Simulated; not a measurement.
# ZnF6Co, a composed functional: a self-consistent calculation at fixed positions

Program: an electronic-structure code (development build), plane waves with its own PAW datasets. The cell is a known structure type with other elements put in, at an estimated volume. It was generated, and needn't be a real material.

## Input

Lengths are in Å, energies in eV and positions fractional. Keys for the starting density, mixing and convergence are left out.

```yaml
crystal:
  lattice:
    - [4.90684762, 0.0, 0.0]
    - [-2.45342381, 4.24945605, 0.0]
    - [-2.45342381, 1.41648502, 4.32766882]
  atoms:
    - { symbol: Zn, position: [0.5, 0.5, 0.5] }
    - { symbol: F, position: [0.421, 0.981, 0.249] }
    - { symbol: F, position: [0.019, 0.191, 0.249] }
    - { symbol: F, position: [0.809, 0.579, 0.249] }
    - { symbol: F, position: [0.579, 0.019, 0.751] }
    - { symbol: F, position: [0.981, 0.809, 0.751] }
    - { symbol: F, position: [0.191, 0.421, 0.751] }
    - { symbol: Co, position: [0.0, 0.0, 0.0] }
kpoints:
  mp_grid: { grid: [5, 5, 4], shift: [0.5, 0.5, 0.0] }
magnetization:
  spin_polarized: false
scf:
  occupations: { method: fermi_dirac }
  lower_state_search: "off"
hamiltonian:
  pseudopotentials: { kind: paw }
  xc: { exchange: { rpw86: 0.2, rpbe: 0.8 }, correlation: lyp }
basis:
  ecutwfc: 420
```

## Result

- Free energy: -13337.5416 eV per cell, -1667.1927 eV per atom (its zero depends on the PAW datasets)
- Energy extrapolated to zero smearing: -13337.4357 eV per cell
- Valence electrons: 71
- k-points at the start of the run: 51
- Spin: not polarised

Electrons near each atom are the smooth valence density's integral over a sphere (radii in Å: Zn 1.40, F 0.96, Co 1.39). The spheres may overlap, only waves up to 11 Å⁻¹ are summed, and the values aren't ionic charges.

| Atom | Electrons |
|---|---|
| Zn 1 | 10.73 |
| F 2 | 6.64 |
| F 3 | 6.64 |
| F 4 | 6.64 |
| F 5 | 6.64 |
| F 6 | 6.64 |
| F 7 | 6.64 |
| Co 8 | 17.70 |

Long-wave Fourier components of the smooth valence density, as its integral over the cell times exp(-iG·r), in electrons:

| h k l | d, Å | Re | Im |
|---|---|---|---|
| 0 0 1 | 4.328 | 4.75 | 0.00 |
| 1 0 0 | 4.039 | 10.2 | 0.00 |
| 1 -1 -1 | 4.039 | 10.2 | 0.00 |
| 0 1 0 | 4.039 | 10.2 | 0.00 |
| 1 0 -1 | 3.555 | 18.2 | 0.00 |
| 0 1 1 | 3.555 | 18.2 | 0.00 |
| 1 -1 0 | 3.555 | 18.2 | 0.00 |
| 0 1 -1 | 2.579 | 22.4 | 0.00 |
| 1 0 1 | 2.579 | 22.4 | 0.00 |
| 1 -1 -2 | 2.579 | 22.4 | 0.00 |
| 1 1 0 | 2.453 | 5.74 | 0.00 |
| 2 -1 -1 | 2.453 | 5.74 | 0.00 |
| 1 -2 -1 | 2.453 | 5.74 | 0.00 |
| 0 1 2 | 2.216 | -1.02 | 0.00 |

This state isn't known to be the ground state.
